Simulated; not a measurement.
# Fe2Co6, r2SCAN +U with spin-orbit coupling: a self-consistent calculation at fixed positions

Program: an electronic-structure code (development build), plane waves with its own PAW datasets. The cell is a known structure type with other elements put in, at an estimated volume. It was generated, and needn't be a real material.

## Input

Lengths are in Å, energies in eV and positions fractional. Keys for the starting density, mixing and convergence are left out.

```yaml
crystal:
  lattice:
    - [2.809635, 0.0, 0.0]
    - [0.0, 2.809635, 0.0]
    - [0.0, 0.0, 5.61927]
  atoms:
    - { symbol: Fe, position: [0.0, 0.0, 0.0], spin: 4, spin_axis: [0.0, 0.0, 1.0] }
    - { symbol: Fe, position: [0.0, 0.0, 0.5], spin: -4, spin_axis: [0.0, 0.0, 1.0] }
    - { symbol: Co, position: [0.0, 0.5, 0.25], spin: 3, spin_axis: [0.0, 0.0, 1.0] }
    - { symbol: Co, position: [0.0, 0.5, 0.75], spin: -3, spin_axis: [0.0, 0.0, 1.0] }
    - { symbol: Co, position: [0.5, 0.0, 0.25], spin: 3, spin_axis: [0.0, 0.0, 1.0] }
    - { symbol: Co, position: [0.5, 0.0, 0.75], spin: -3, spin_axis: [0.0, 0.0, 1.0] }
    - { symbol: Co, position: [0.5, 0.5, 0.0], spin: 3, spin_axis: [0.0, 0.0, 1.0] }
    - { symbol: Co, position: [0.5, 0.5, 0.5], spin: -3, spin_axis: [0.0, 0.0, 1.0] }
kpoints:
  mp_grid: { grid: [6, 6, 3], shift: [0.0, 0.0, 0.0] }
magnetization:
  noncollinear: true
  spin_orbit: true
scf:
  occupations: { method: gaussian, width: 0.0182 }
hamiltonian:
  pseudopotentials: { kind: paw_fr }
  xc: r2scan
  hubbard:
    projectors: all-electron-ortho-atomic
    sites: [{ species: Fe, l: d, u_eff: 3.29 }]
basis:
  ecutwfc: 500
```

## Result

- Free energy: -39698.3154 eV per cell, -4962.2894 eV per atom (its zero depends on the PAW datasets)
- Energy extrapolated to zero smearing: -39698.3151 eV per cell
- Valence electrons: 134
- k-points at the start of the run: 20
- Spin: spinor wavefunctions
- Total spin moment of the cell: about (0.0, 0.0, 0.0) μB

Electrons near each atom are the smooth valence density's integral over a sphere (radii in Å: Fe 1.40, Co 1.39). The spheres may overlap, only waves up to 11 Å⁻¹ are summed, and the values aren't ionic charges. The spin moments are the program's own, under a smooth weight round each atom that overlaps its neighbours', so an atom can show some of a neighbour's spin and they needn't add up to the total.

| Atom | Electrons | Spin moment (x, y, z), μB |
|---|---|---|
| Fe 1 | 21.85 | 0.00, 0.00, 1.00 |
| Fe 2 | 21.85 | 0.00, 0.00, -1.00 |
| Co 3 | 22.56 | 0.00, 0.00, 0.00 |
| Co 4 | 22.56 | 0.00, 0.00, 0.00 |
| Co 5 | 22.56 | 0.00, 0.00, 0.00 |
| Co 6 | 22.56 | 0.00, 0.00, 0.00 |
| Co 7 | 22.54 | 0.00, 0.00, 0.38 |
| Co 8 | 22.54 | 0.00, 0.00, -0.38 |

Eigenvalues of the Hubbard occupation matrices (spin and orbital together):

- Fe 1 3d: 0.53 0.62 0.64 0.66 0.66 0.78 0.81 0.82 0.89 0.89
- Fe 2 3d: 0.53 0.62 0.64 0.66 0.66 0.78 0.81 0.82 0.89 0.89

Long-wave Fourier components of the smooth valence density, as its integral over the cell times exp(-iG·r), in electrons:

| h k l | d, Å | Re | Im |
|---|---|---|---|
| 0 0 2 | 2.810 | -2.23 | 0.00 |
| 0 1 0 | 2.810 | -2.23 | 0.00 |
| 1 0 0 | 2.810 | -2.23 | 0.00 |
| 0 1 2 | 1.987 | -2.30 | 0.00 |
| 0 1 -2 | 1.987 | -2.30 | 0.00 |
| 1 0 2 | 1.987 | -2.30 | 0.00 |
| 1 0 -2 | 1.987 | -2.30 | 0.00 |
| 1 1 0 | 1.987 | -2.32 | 0.00 |
| 1 -1 0 | 1.987 | -2.32 | 0.00 |
| 1 1 2 | 1.622 | 60.2 | 0.00 |
| 1 1 -2 | 1.622 | 60.2 | 0.00 |
| 1 -1 2 | 1.622 | 60.2 | 0.00 |
| 1 -1 -2 | 1.622 | 60.2 | 0.00 |
| 0 0 4 | 1.405 | 49.8 | 0.00 |

This state isn't known to be the ground state.
